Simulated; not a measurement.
# YTl, HSE06: a self-consistent calculation at fixed positions

Program: an electronic-structure code (development build), plane waves with its own PAW datasets. The cell is a known structure type with other elements put in, at an estimated volume. It was generated, and needn't be a real material.

## Input

Lengths are in Å, energies in eV and positions fractional. Keys for the starting density, mixing and convergence are left out.

```yaml
crystal:
  lattice:
    - [3.714015, 0.0, 0.0]
    - [0.0, 3.714015, 0.0]
    - [0.0, 0.0, 3.714015]
  atoms:
    - { symbol: "Y", position: [0.0, 0.0, 0.0] }
    - { symbol: Tl, position: [0.5, 0.5, 0.5] }
kpoints:
  mp_grid: { grid: [3, 3, 3], shift: [0, 0, 0] }
magnetization:
  spin_polarized: false
scf:
  occupations: { method: fermi_dirac, width: 0.0589 }
hamiltonian:
  pseudopotentials: { kind: paw }
  xc: hse06
basis:
  ecutwfc: 420
```

## Result

The hybrid ran on the mesh above. Its free energy and density were then corrected to a 5×5×5 mesh, by adding the change that a PBE run showed between the two meshes.

- Free energy: -15299.6458 eV per cell, -7649.8229 eV per atom (its zero depends on the PAW datasets)
- Valence electrons: 24
- k-points at the start of the run: 4
- Spin: not polarised

Electrons near each atom are the smooth valence density's integral over a sphere (radii in Å: Y 1.40, Tl 1.40). The spheres may overlap, only waves up to 11 Å⁻¹ are summed, and the values aren't ionic charges.

| Atom | Electrons |
|---|---|
| Y 1 | 8.78 |
| Tl 2 | 11.51 |

Long-wave Fourier components of the smooth valence density, as its integral over the cell times exp(-iG·r), in electrons:

| h k l | d, Å | Re | Im |
|---|---|---|---|
| 0 0 1 | 3.714 | -2.09 | 0.00 |
| 0 1 0 | 3.714 | -2.09 | 0.00 |
| 1 0 0 | 3.714 | -2.09 | 0.00 |
| 0 1 1 | 2.626 | 10.2 | 0.00 |
| 0 1 -1 | 2.626 | 10.2 | 0.00 |
| 1 0 1 | 2.626 | 10.2 | 0.00 |
| 1 0 -1 | 2.626 | 10.2 | 0.00 |
| 1 1 0 | 2.626 | 10.2 | 0.00 |
| 1 -1 0 | 2.626 | 10.2 | 0.00 |
| 1 1 1 | 2.144 | -0.93 | 0.00 |
| 1 1 -1 | 2.144 | -0.93 | 0.00 |
| 1 -1 1 | 2.144 | -0.93 | 0.00 |
| 1 -1 -1 | 2.144 | -0.93 | 0.00 |
| 0 0 2 | 1.857 | 5.68 | 0.00 |

This state isn't known to be the ground state.
